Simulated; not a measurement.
# ReI2Br6, a composed functional: a self-consistent calculation at fixed positions

Program: an electronic-structure code (development build), plane waves with its own PAW datasets. The cell is a known structure type with other elements put in, then strained and with its atoms displaced. It was generated, and needn't be a real material.

## Input

Lengths are in Å, energies in eV and positions fractional. Keys for the starting density, mixing and convergence are left out.

```yaml
crystal:
  lattice:
    - [7.214392, -0.03098, -0.009819]
    - [-3.634026, 6.201546, 0.030111]
    - [-3.62447, 2.102198, 6.165955]
  atoms:
    - { symbol: Re, position: [0.497956, 0.500947, 0.514574] }
    - { symbol: I, position: [0.750487, 0.231664, 0.29722] }
    - { symbol: I, position: [0.23368, 0.76807, 0.689254] }
    - { symbol: Br, position: [0.36395, 0.248103, 0.257786] }
    - { symbol: Br, position: [0.700287, 0.840517, 0.236733] }
    - { symbol: Br, position: [0.134633, 0.595192, 0.254506] }
    - { symbol: Br, position: [0.628876, 0.738691, 0.72077] }
    - { symbol: Br, position: [0.257964, 0.152946, 0.725809] }
    - { symbol: Br, position: [0.844669, 0.334023, 0.74531] }
kpoints:
  mp_grid: { grid: [3, 3, 3], shift: [0.5, 0.0, 0.5] }
magnetization:
  spin_polarized: false
scf:
  occupations: { method: fermi_dirac, width: 0.0717 }
  lower_state_search: "off"
hamiltonian:
  pseudopotentials: { kind: paw }
  xc: { exchange: b88, correlation: lda }
basis:
  ecutwfc: 420
```

## Result

- Free energy: -43190.0710 eV per cell, -4798.8968 eV per atom (its zero depends on the PAW datasets)
- Energy extrapolated to zero smearing: -43190.0010 eV per cell
- Valence electrons: 91
- k-points at the start of the run: 14
- Spin: not polarised

Electrons near each atom are the smooth valence density's integral over a sphere (radii in Å: Re 1.40, I 1.40, Br 1.40). The spheres may overlap, only waves up to 11 Å⁻¹ are summed, and the values aren't ionic charges.

| Atom | Electrons |
|---|---|
| Re 1 | 13.44 |
| I 2 | 15.02 |
| I 3 | 15.03 |
| Br 4 | 6.06 |
| Br 5 | 6.08 |
| Br 6 | 6.09 |
| Br 7 | 6.15 |
| Br 8 | 6.13 |
| Br 9 | 6.03 |

Long-wave Fourier components of the smooth valence density, as its integral over the cell times exp(-iG·r), in electrons:

| h k l | d, Å | Re | Im |
|---|---|---|---|
| 0 0 1 | 6.152 | -24.4 | 0.65 |
| 1 -1 -1 | 5.936 | -10.0 | -1.53 |
| 1 0 0 | 5.888 | -13.6 | -0.07 |
| 0 1 0 | 5.851 | -10.7 | -1.45 |
| 1 -1 0 | 5.163 | -10.5 | 1.15 |
| 0 1 1 | 5.158 | -9.41 | -0.67 |
| 1 0 -1 | 5.147 | -8.62 | 1.01 |
| 1 -1 -2 | 3.725 | 25.7 | 1.81 |
| 1 0 1 | 3.707 | 27.4 | 2.25 |
| 0 1 -1 | 3.684 | 26.3 | -0.81 |
| 2 -1 -1 | 3.607 | 24.2 | 2.45 |
| 1 -2 -1 | 3.594 | 23.0 | 4.04 |
| 1 1 0 | 3.567 | 21.7 | 0.19 |
| 0 1 2 | 3.181 | 4.46 | 2.78 |

This state isn't known to be the ground state.
